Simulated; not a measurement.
# C2Nd, PBE +U: a self-consistent calculation at fixed positions

Program: an electronic-structure code (development build), plane waves with its own PAW datasets. The cell is strained, with displaced atoms. It was generated, and needn't be a real material.

## Input

Lengths are in Å, energies in eV and positions fractional. Keys for the starting density, mixing and convergence are left out.

```yaml
crystal:
  lattice:
    - [0.04839, 3.916939, -0.053792]
    - [3.902551, 0.04839, -0.037691]
    - [2.006996, 2.027656, -3.164603]
  atoms:
    - { symbol: C, position: [0.378681, 0.361879, 0.202645] }
    - { symbol: C, position: [0.642664, 0.623396, 0.791914] }
    - { symbol: Nd, position: [0.00157, 0.000588, 0.997044] }
kpoints:
  mp_grid: { grid: [6, 6, 6], shift: [0.5, 0.0, 0.0] }
magnetization:
  spin_polarized: true
scf:
  occupations: { method: fermi_dirac }
hamiltonian:
  pseudopotentials: { kind: paw }
  xc: pbe
  hubbard:
    projectors: all-electron-ortho-atomic
    sites: [{ species: Nd, l: f, u_eff: 7.14 }]
basis:
  ecutwfc: 420
```

## Result

- Free energy: -7832.2814 eV per cell, -2610.7605 eV per atom (its zero depends on the PAW datasets)
- Energy extrapolated to zero smearing: -7832.2642 eV per cell
- Valence electrons: 22
- k-points at the start of the run: 108
- Spin: collinear
- Total spin moment of the cell: about 3.1 μB

Electrons near each atom are the smooth valence density's integral over a sphere (radii in Å: C 1.06, Nd 1.40). The spheres may overlap, only waves up to 11 Å⁻¹ are summed, and the values aren't ionic charges. The spin moments are the program's own, from other spheres that don't overlap.

| Atom | Electrons | Spin moment, μB |
|---|---|---|
| C 1 | 4.18 | -0.01 |
| C 2 | 4.18 | -0.01 |
| Nd 3 | 11.46 | 2.93 |

Eigenvalues of the Hubbard occupation matrices (spin up; spin down):

- Nd 3 4f: 0.00 0.01 0.01 0.02 1.00 1.00 1.00; 0.00 0.00 0.00 0.00 0.01 0.01 0.02

Long-wave Fourier components of the smooth valence density, as its integral over the cell times exp(-iG·r), in electrons:

| h k l | d, Å | Re | Im |
|---|---|---|---|
| 1 0 1 | 3.358 | 2.65 | 0.30 |
| 0 1 1 | 3.336 | 2.65 | -0.19 |
| 0 1 0 | 3.279 | 3.76 | -0.19 |
| 1 0 0 | 3.275 | 3.79 | 0.16 |
| 0 0 1 | 3.118 | 7.91 | 0.14 |
| 1 1 1 | 2.798 | 10.1 | 0.01 |
| 1 -1 0 | 2.730 | 10.0 | -0.53 |
| 1 1 2 | 2.118 | 5.23 | 0.11 |
| 1 -1 1 | 2.060 | 4.08 | -0.02 |
| 1 1 0 | 2.048 | 3.11 | -0.04 |
| 1 -1 -1 | 2.048 | 3.98 | -0.17 |
| 2 0 1 | 1.957 | 5.12 | -0.26 |
| 0 2 1 | 1.951 | 5.09 | 0.28 |
| 1 0 2 | 1.857 | 2.88 | 0.06 |

This state isn't known to be the ground state. An open f shell has many self-consistent states, and a run often ends in a higher one.
